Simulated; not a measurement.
# S2Au2O6, PBE: a self-consistent calculation at fixed positions

Program: an electronic-structure code (development build), plane waves with its own PAW datasets. The cell is a known structure type with other elements put in, then strained and with its atoms displaced. It was generated, and needn't be a real material.

## Input

Lengths are in Å, energies in eV and positions fractional. Keys for the starting density, mixing and convergence are left out.

```yaml
crystal:
  lattice:
    - [3.941613, -0.012163, 0.00549]
    - [-0.020073, 6.508041, -0.003972]
    - [-0.682676, -0.001622, 6.148085]
  atoms:
    - { symbol: S, position: [0.516569, 0.230843, 0.319058] }
    - { symbol: S, position: [0.419311, 0.761716, 0.674861] }
    - { symbol: Au, position: [0.953469, 0.996897, 0.997493] }
    - { symbol: Au, position: [0.018179, 0.470552, 0.023657] }
    - { symbol: O, position: [0.281565, 0.041177, 0.250891] }
    - { symbol: O, position: [0.704386, 0.515314, 0.704787] }
    - { symbol: O, position: [0.753679, 0.948476, 0.734972] }
    - { symbol: O, position: [0.322625, 0.466904, 0.30257] }
    - { symbol: O, position: [0.692747, 0.255777, 0.067689] }
    - { symbol: O, position: [0.310177, 0.753546, 0.977177] }
kpoints:
  mp_grid: { grid: [5, 3, 3], shift: [0.0, 0.0, 0.0] }
magnetization:
  spin_polarized: false
scf:
  occupations: { method: cold, width: 0.1031 }
  lower_state_search: "off"
hamiltonian:
  pseudopotentials: { kind: paw }
  xc: pbe
basis:
  ecutwfc: 420
```

## Result

- Free energy: -31492.1149 eV per cell, -3149.2115 eV per atom (its zero depends on the PAW datasets)
- Energy extrapolated to zero smearing: -31492.1129 eV per cell
- Valence electrons: 86
- k-points at the start of the run: 23
- Spin: not polarised

Electrons near each atom are the smooth valence density's integral over a sphere (radii in Å: S 1.32, Au 1.40, O 0.95). The spheres may overlap, only waves up to 11 Å⁻¹ are summed, and the values aren't ionic charges.

| Atom | Electrons |
|---|---|
| S 1 | 6.55 |
| S 2 | 5.29 |
| Au 3 | 18.61 |
| Au 4 | 18.08 |
| O 5 | 5.86 |
| O 6 | 5.42 |
| O 7 | 5.80 |
| O 8 | 5.65 |
| O 9 | 5.76 |
| O 10 | 5.51 |

Long-wave Fourier components of the smooth valence density, as its integral over the cell times exp(-iG·r), in electrons:

| h k l | d, Å | Re | Im |
|---|---|---|---|
| 0 1 0 | 6.508 | 0.66 | -2.95 |
| 0 0 1 | 6.149 | 35.5 | -3.61 |
| 0 1 -1 | 4.472 | 17.2 | -4.11 |
| 0 1 1 | 4.467 | -11.9 | -0.05 |
| 1 0 0 | 3.918 | 12.8 | 1.66 |
| 1 0 -1 | 3.481 | 39.4 | 1.27 |
| 1 -1 0 | 3.366 | -4.27 | 5.63 |
| 1 1 0 | 3.347 | 7.80 | 3.13 |
| 0 2 0 | 3.254 | 26.0 | 6.75 |
| 1 0 1 | 3.152 | 10.0 | 2.71 |
| 1 -1 -1 | 3.075 | -2.51 | 3.85 |
| 0 0 2 | 3.075 | 11.5 | -5.81 |
| 1 1 -1 | 3.063 | 1.65 | -0.43 |
| 0 2 -1 | 2.877 | 14.8 | 4.71 |

This state isn't known to be the ground state.
